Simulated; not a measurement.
# ZnNa2Sb2, r2SCAN: a self-consistent calculation at fixed positions

Program: an electronic-structure code (development build), plane waves with its own PAW datasets. The cell is a crystal's, with a point defect. It was generated, and needn't be a real material.

## Input

Lengths are in Å, energies in eV and positions fractional. Keys for the starting density, mixing and convergence are left out.

```yaml
crystal:
  lattice:
    - [4.348277, -0.010054, -0.027467]
    - [-0.010054, 4.385127, -0.009391]
    - [-0.046335, -0.015843, 7.348511]
  atoms:
    - { symbol: Zn, position: [0.693225, 0.296449, 0.501746] }
    - { symbol: Na, position: [0.305844, 0.194472, 0.176122] }
    - { symbol: Na, position: [0.685074, 0.796445, 0.879754] }
    - { symbol: Sb, position: [0.2488, 0.244293, 0.686949] }
    - { symbol: Sb, position: [0.643788, 0.740296, 0.299995] }
kpoints:
  mp_grid: { grid: [4, 4, 3], shift: [0.0, 0.5, 0.5] }
magnetization:
  spin_polarized: false
scf:
  occupations: { method: fermi_dirac, width: 0.0823 }
  lower_state_search: "off"
hamiltonian:
  pseudopotentials: { kind: paw }
  xc: r2scan
basis:
  ecutwfc: 500
```

## Result

- Free energy: -19301.4483 eV per cell, -3860.2897 eV per atom (its zero depends on the PAW datasets)
- Energy extrapolated to zero smearing: -19301.4158 eV per cell
- Valence electrons: 60
- k-points at the start of the run: 24
- Spin: not polarised

Electrons near each atom are the smooth valence density's integral over a sphere (radii in Å: Zn 1.40, Na 1.40, Sb 1.40). The spheres may overlap, only waves up to 11 Å⁻¹ are summed, and the values aren't ionic charges.

| Atom | Electrons |
|---|---|
| Zn 1 | 11.49 |
| Na 2 | 8.36 |
| Na 3 | 8.23 |
| Sb 4 | 13.13 |
| Sb 5 | 13.18 |

Long-wave Fourier components of the smooth valence density, as its integral over the cell times exp(-iG·r), in electrons:

| h k l | d, Å | Re | Im |
|---|---|---|---|
| 0 0 1 | 7.348 | -10.8 | -2.04 |
| 0 1 0 | 4.385 | 1.59 | -9.35 |
| 1 0 0 | 4.348 | -16.0 | 6.66 |
| 0 1 -1 | 3.773 | -3.68 | 11.7 |
| 1 0 -1 | 3.763 | -4.83 | -12.1 |
| 0 1 1 | 3.758 | 14.4 | 12.0 |
| 1 0 1 | 3.721 | 8.78 | 0.90 |
| 0 0 2 | 3.674 | -10.2 | -0.05 |
| 1 -1 0 | 3.095 | 20.0 | -0.27 |
| 1 1 0 | 3.080 | -20.6 | -6.61 |
| 1 -1 -1 | 2.858 | 8.69 | 4.66 |
| 1 1 -1 | 2.853 | -6.08 | 1.09 |
| 1 -1 1 | 2.846 | 5.23 | 4.88 |
| 1 1 1 | 2.829 | -15.0 | 0.43 |

This state isn't known to be the ground state.
